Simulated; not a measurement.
# ISr2Be, r2SCAN: a self-consistent calculation at fixed positions

Program: an electronic-structure code (development build), plane waves with its own PAW datasets. The cell is a known structure type with other elements put in, then strained and with its atoms displaced. It was generated, and needn't be a real material.

## Input

Lengths are in Å, energies in eV and positions fractional. Keys for the starting density, mixing and convergence are left out.

```yaml
crystal:
  lattice:
    - [2.019667, 3.51226, -0.003128]
    - [-2.055322, 3.532845, -0.018486]
    - [-2.01393, 1.160499, 7.78785]
  atoms:
    - { symbol: I, position: [0.973869, 0.027697, 0.992642] }
    - { symbol: Sr, position: [0.245453, 0.499192, 0.758163] }
    - { symbol: Sr, position: [0.733143, 0.508943, 0.182469] }
    - { symbol: Be, position: [0.494743, 0.005347, 0.483588] }
kpoints:
  mp_grid: { grid: [5, 5, 3], shift: [0.5, 0.5, 0.0] }
magnetization:
  spin_polarized: false
scf:
  occupations: { method: fermi_dirac }
  lower_state_search: "off"
hamiltonian:
  pseudopotentials: { kind: paw }
  xc: r2scan
basis:
  ecutwfc: 500
```

## Result

- Free energy: -14730.0991 eV per cell, -3682.5248 eV per atom (its zero depends on the PAW datasets)
- Energy extrapolated to zero smearing: -14730.0519 eV per cell
- Valence electrons: 39
- k-points at the start of the run: 38
- Spin: not polarised

Electrons near each atom are the smooth valence density's integral over a sphere (radii in Å: I 1.40, Sr 1.40, Be 1.31). The spheres may overlap, only waves up to 11 Å⁻¹ are summed, and the values aren't ionic charges.

| Atom | Electrons |
|---|---|
| I 1 | 15.49 |
| Sr 2 | 8.18 |
| Sr 3 | 8.33 |
| Be 4 | 1.29 |

Long-wave Fourier components of the smooth valence density, as its integral over the cell times exp(-iG·r), in electrons:

| h k l | d, Å | Re | Im |
|---|---|---|---|
| 0 0 1 | 7.799 | 17.7 | 1.29 |
| 0 0 2 | 3.899 | 3.04 | -2.61 |
| 0 1 1 | 3.498 | 8.30 | -1.84 |
| 1 1 0 | 3.486 | 10.7 | -0.15 |
| 1 0 0 | 3.475 | 9.99 | 1.84 |
| 0 1 0 | 3.400 | 1.13 | -1.67 |
| 1 1 1 | 3.367 | 1.87 | -1.86 |
| 1 0 -1 | 3.360 | 1.50 | 2.51 |
| 1 1 -1 | 3.026 | 19.6 | -1.91 |
| 0 1 2 | 3.017 | 18.4 | 2.04 |
| 1 0 1 | 3.015 | 19.0 | 4.41 |
| 0 1 -1 | 2.838 | 6.83 | -1.61 |
| 1 1 2 | 2.806 | 5.57 | -0.89 |
| 1 0 -2 | 2.804 | 5.76 | 1.84 |

This state isn't known to be the ground state.
